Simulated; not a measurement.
# CdAu2, a composed functional: a self-consistent calculation at fixed positions

Program: an electronic-structure code (development build), plane waves with its own PAW datasets. The cell is a known structure type with other elements put in, then strained and with its atoms displaced. It was generated, and needn't be a real material.

## Input

Lengths are in Å, energies in eV and positions fractional. Keys for the starting density, mixing and convergence are left out.

```yaml
crystal:
  lattice:
    - [-0.066239, 2.972241, 3.023275]
    - [2.88422, -0.033524, 2.99056]
    - [2.764707, 2.820013, 0.085989]
  atoms:
    - { symbol: Cd, position: [0.564075, 0.561279, 0.422812] }
    - { symbol: Au, position: [0.993459, 0.026145, 0.941219] }
    - { symbol: Au, position: [0.229677, 0.186933, 0.308814] }
kpoints:
  mp_grid: { grid: [3, 3, 3], shift: [0, 0, 0] }
magnetization:
  spin_polarized: false
scf:
  occupations: { method: fermi_dirac }
hamiltonian:
  pseudopotentials: { kind: paw }
  xc: { exchange: pbesol, correlation: pbesol, exx: { coeff: 0.389 } }
basis:
  ecutwfc: 420
```

## Result

The hybrid ran on the mesh above. Its free energy and density were then corrected to a 5×5×6 mesh, by adding the change that a PBEsol run showed between the two meshes.

- Free energy: -34350.3669 eV per cell, -11450.1223 eV per atom (its zero depends on the PAW datasets)
- Valence electrons: 58
- k-points at the start of the run: 14
- Spin: not polarised

Electrons near each atom are the smooth valence density's integral over a sphere (radii in Å: Cd 1.40, Au 1.40). The spheres may overlap, only waves up to 11 Å⁻¹ are summed, and the values aren't ionic charges.

| Atom | Electrons |
|---|---|
| Cd 1 | 19.51 |
| Au 2 | 18.87 |
| Au 3 | 19.26 |

Long-wave Fourier components of the smooth valence density, as its integral over the cell times exp(-iG·r), in electrons:

| h k l | d, Å | Re | Im |
|---|---|---|---|
| 1 0 0 | 3.456 | 1.30 | -6.68 |
| 0 1 0 | 3.408 | 4.38 | -8.59 |
| 1 1 1 | 3.350 | -3.30 | 20.1 |
| 0 0 1 | 3.222 | -5.35 | -13.6 |
| 1 1 0 | 2.962 | 10.9 | -16.7 |
| 1 0 1 | 2.906 | 12.5 | 8.38 |
| 0 1 1 | 2.853 | 12.7 | 3.27 |
| 2 1 1 | 2.119 | 22.4 | -2.06 |
| 1 -1 0 | 2.105 | 24.7 | -0.65 |
| 1 2 1 | 2.076 | 21.3 | -1.59 |
| 1 0 -1 | 2.034 | 19.3 | -6.21 |
| 0 1 -1 | 2.033 | 17.6 | -5.88 |
| 1 1 2 | 1.973 | 21.4 | 4.19 |
| 2 0 1 | 1.802 | -1.70 | 10.9 |

This state isn't known to be the ground state.
